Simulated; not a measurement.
# Cr6Ge2Al2, r2SCAN: a self-consistent calculation at fixed positions

Program: an electronic-structure code (development build), plane waves with its own PAW datasets. The cell is a known structure type with other elements put in, at an estimated volume. It was generated, and needn't be a real material.

## Input

Lengths are in Å, energies in eV and positions fractional. Keys for the starting density, mixing and convergence are left out.

```yaml
crystal:
  lattice:
    - [5.602983, 0.0, 0.0]
    - [0.0, 5.602983, 0.0]
    - [0.0, 0.0, 4.182171]
  atoms:
    - { symbol: Cr, position: [0.2041, 0.7041, 0.0655] }
    - { symbol: Cr, position: [0.7041, 0.7959, 0.9345] }
    - { symbol: Cr, position: [0.7959, 0.2959, 0.0655] }
    - { symbol: Cr, position: [0.2959, 0.2041, 0.9345] }
    - { symbol: Ge, position: [0.0, 0.5, 0.548] }
    - { symbol: Ge, position: [0.5, 0.0, 0.452] }
    - { symbol: Cr, position: [0.0, 0.0, 0.5] }
    - { symbol: Cr, position: [0.5, 0.5, 0.5] }
    - { symbol: Al, position: [0.0, 0.0, 0.0] }
    - { symbol: Al, position: [0.5, 0.5, 0.0] }
kpoints:
  mp_grid: { grid: [3, 3, 4], shift: [0.0, 0.0, 0.5] }
magnetization:
  spin_polarized: false
scf:
  occupations: { method: fermi_dirac }
  lower_state_search: "off"
hamiltonian:
  pseudopotentials: { kind: paw }
  xc: r2scan
basis:
  ecutwfc: 500
```

## Result

- Free energy: -29965.5329 eV per cell, -2996.5533 eV per atom (its zero depends on the PAW datasets)
- Energy extrapolated to zero smearing: -29965.3120 eV per cell
- Valence electrons: 118
- k-points at the start of the run: 6
- Spin: not polarised

Electrons near each atom are the smooth valence density's integral over a sphere (radii in Å: Cr 1.40, Ge 1.40, Al 1.40). The spheres may overlap, only waves up to 11 Å⁻¹ are summed, and the values aren't ionic charges.

| Atom | Electrons |
|---|---|
| Cr 1 | 13.88 |
| Cr 2 | 13.88 |
| Cr 3 | 13.88 |
| Cr 4 | 13.88 |
| Ge 5 | 13.02 |
| Ge 6 | 13.02 |
| Cr 7 | 13.75 |
| Cr 8 | 13.75 |
| Al 9 | 4.85 |
| Al 10 | 4.85 |

Long-wave Fourier components of the smooth valence density, as its integral over the cell times exp(-iG·r), in electrons:

| h k l | d, Å | Re | Im |
|---|---|---|---|
| 0 0 1 | 4.182 | 0.10 | 0.00 |
| 1 1 0 | 3.962 | -1.03 | 0.00 |
| 1 -1 0 | 3.962 | -1.03 | 0.00 |
| 0 1 1 | 3.352 | 0.00 | -1.43 |
| 0 1 -1 | 3.352 | 0.00 | 1.43 |
| 1 0 1 | 3.352 | 0.00 | 1.43 |
| 1 0 -1 | 3.352 | 0.00 | -1.43 |
| 1 1 1 | 2.876 | -1.83 | -13.6 |
| 1 1 -1 | 2.876 | -1.83 | 13.6 |
| 1 -1 1 | 2.876 | -1.83 | 13.6 |
| 1 -1 -1 | 2.876 | -1.83 | -13.6 |
| 0 2 0 | 2.801 | 7.44 | 0.00 |
| 2 0 0 | 2.801 | 7.44 | 0.00 |
| 1 2 0 | 2.506 | -17.1 | 0.00 |

This state isn't known to be the ground state.
